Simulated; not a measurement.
# TeHo, a composed functional: a self-consistent calculation at fixed positions

Program: an electronic-structure code (development build), plane waves with its own PAW datasets. The cell matches entry 1539383 of the Crystallography Open Database, at 1.010 times its volume per atom.

## Input

Lengths are in Å, energies in eV and positions fractional. Keys for the starting density, mixing and convergence are left out.

```yaml
crystal:
  lattice:
    - [0.0, 3.055629, 3.055629]
    - [3.055629, 0.0, 3.055629]
    - [3.055629, 3.055629, 0.0]
  atoms:
    - { symbol: Te, position: [0.5, 0.5, 0.5] }
    - { symbol: Ho, position: [0.0, 0.0, 0.0] }
kpoints:
  mp_grid: { grid: [5, 5, 5], shift: [0.0, 0.0, 0.0] }
magnetization:
  spin_polarized: false
scf:
  occupations: { method: fermi_dirac }
  lower_state_search: standard
hamiltonian:
  pseudopotentials: { kind: paw }
  xc: { exchange: r2scan, correlation: pbe }
basis:
  ecutwfc: 500
```

## Result

- Free energy: -18324.2195 eV per cell, -9162.1097 eV per atom (its zero depends on the PAW datasets)
- Energy extrapolated to zero smearing: -18324.0241 eV per cell
- Valence electrons: 37
- k-points at the start of the run: 63 (the crystal's symmetry wasn't imposed)
- Spin: not polarised

Electrons near each atom are the smooth valence density's integral over a sphere (radii in Å: Te 1.40, Ho 1.40). The spheres may overlap, only waves up to 11 Å⁻¹ are summed, and the values aren't ionic charges.

| Atom | Electrons |
|---|---|
| Te 1 | 14.36 |
| Ho 2 | 18.93 |

Long-wave Fourier components of the smooth valence density, as its integral over the cell times exp(-iG·r), in electrons:

| h k l | d, Å | Re | Im |
|---|---|---|---|
| 0 0 1 | 3.528 | 4.23 | 0.00 |
| 0 1 0 | 3.528 | 4.23 | 0.00 |
| 1 0 0 | 3.528 | 4.23 | 0.00 |
| 1 1 1 | 3.528 | 4.23 | 0.00 |
| 0 1 1 | 3.056 | 23.3 | 0.00 |
| 1 0 1 | 3.056 | 23.3 | 0.00 |
| 1 1 0 | 3.056 | 23.3 | 0.00 |
| 1 2 1 | 2.161 | 16.9 | 0.00 |
| 2 1 1 | 2.161 | 16.9 | 0.00 |
| 0 1 -1 | 2.161 | 16.9 | 0.00 |
| 1 0 -1 | 2.161 | 16.9 | 0.00 |
| 1 1 2 | 2.161 | 16.9 | 0.00 |
| 1 -1 0 | 2.161 | 16.9 | 0.00 |
| 0 1 2 | 1.843 | 3.28 | 0.00 |

This state isn't known to be the ground state.
